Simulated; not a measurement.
# GaNb4S8, a composed functional: a self-consistent calculation at fixed positions

Program: an electronic-structure code (development build), plane waves with its own PAW datasets. The cell is strained, with displaced atoms. It was generated, and needn't be a real material.

## Input

Lengths are in Å, energies in eV and positions fractional. Keys for the starting density, mixing and convergence are left out.

```yaml
crystal:
  lattice:
    - [0.018047, 4.869597, 4.910665]
    - [4.840101, 0.039674, 4.889038]
    - [4.890692, 4.898562, -0.010917]
  atoms:
    - { symbol: Ga, position: [0.004848, 0.00456, 0.000215] }
    - { symbol: Nb, position: [0.585648, 0.606918, 0.604472] }
    - { symbol: Nb, position: [0.182737, 0.611104, 0.596254] }
    - { symbol: Nb, position: [0.592271, 0.594907, 0.206325] }
    - { symbol: Nb, position: [0.605306, 0.188727, 0.595401] }
    - { symbol: S, position: [0.368332, 0.373045, 0.375269] }
    - { symbol: S, position: [0.888261, 0.37971, 0.356819] }
    - { symbol: S, position: [0.36352, 0.370221, 0.896063] }
    - { symbol: S, position: [0.361437, 0.900654, 0.368019] }
    - { symbol: S, position: [0.876093, 0.879687, 0.858878] }
    - { symbol: S, position: [0.385272, 0.868886, 0.880967] }
    - { symbol: S, position: [0.847315, 0.87249, 0.406292] }
    - { symbol: S, position: [0.876821, 0.395824, 0.867478] }
kpoints:
  mp_grid: { grid: [3, 3, 3], shift: [0.0, 0.5, 0.0] }
magnetization:
  spin_polarized: true
scf:
  occupations: { method: fermi_dirac }
hamiltonian:
  pseudopotentials: { kind: paw }
  xc:
    exchange: { pbe: { weight: 1.0, kappa: 0.923, mu: 0.1136 } }
    correlation: { lda: 1.0 }
basis:
  ecutwfc: 420
```

## Result

- Free energy: -29062.7131 eV per cell, -2235.5933 eV per atom (its zero depends on the PAW datasets)
- Energy extrapolated to zero smearing: -29062.6259 eV per cell
- Valence electrons: 113
- k-points at the start of the run: 14
- Spin: collinear, with every site's spin moment under 0.01 μB

Electrons near each atom are the smooth valence density's integral over a sphere (radii in Å: Ga 1.40, Nb 1.40, S 1.32). The spheres may overlap, only waves up to 11 Å⁻¹ are summed, and the values aren't ionic charges.

| Atom | Electrons |
|---|---|
| Ga 1 | 12.59 |
| Nb 2 | 11.81 |
| Nb 3 | 11.84 |
| Nb 4 | 11.98 |
| Nb 5 | 11.83 |
| S 6 | 5.91 |
| S 7 | 5.75 |
| S 8 | 5.66 |
| S 9 | 5.74 |
| S 10 | 5.51 |
| S 11 | 5.58 |
| S 12 | 5.55 |
| S 13 | 5.54 |

Long-wave Fourier components of the smooth valence density, as the integral over the cell of the density times exp(-iG·r), in electrons:

| h k l | d, Å | Re | Im |
|---|---|---|---|
| 0 0 1 | 5.664 | -11.6 | 8.29 |
| 1 1 1 | 5.647 | -10.6 | -10.9 |
| 1 0 0 | 5.619 | -10.3 | 7.39 |
| 0 1 0 | 5.586 | -9.68 | 8.99 |
| 1 1 0 | 4.905 | 20.9 | -0.04 |
| 1 0 1 | 4.864 | 20.5 | 0.23 |
| 0 1 1 | 4.856 | 18.5 | -0.27 |
| 1 0 -1 | 3.463 | 13.0 | -2.38 |
| 1 1 2 | 3.461 | 12.7 | 1.33 |
| 2 1 1 | 3.458 | 12.4 | -1.02 |
| 0 1 -1 | 3.450 | 12.9 | -2.43 |
| 1 2 1 | 3.439 | 12.0 | -0.21 |
| 1 -1 0 | 3.412 | 11.4 | 0.79 |
| 1 1 -1 | 2.960 | 15.1 | -9.78 |

This state isn't known to be the ground state.
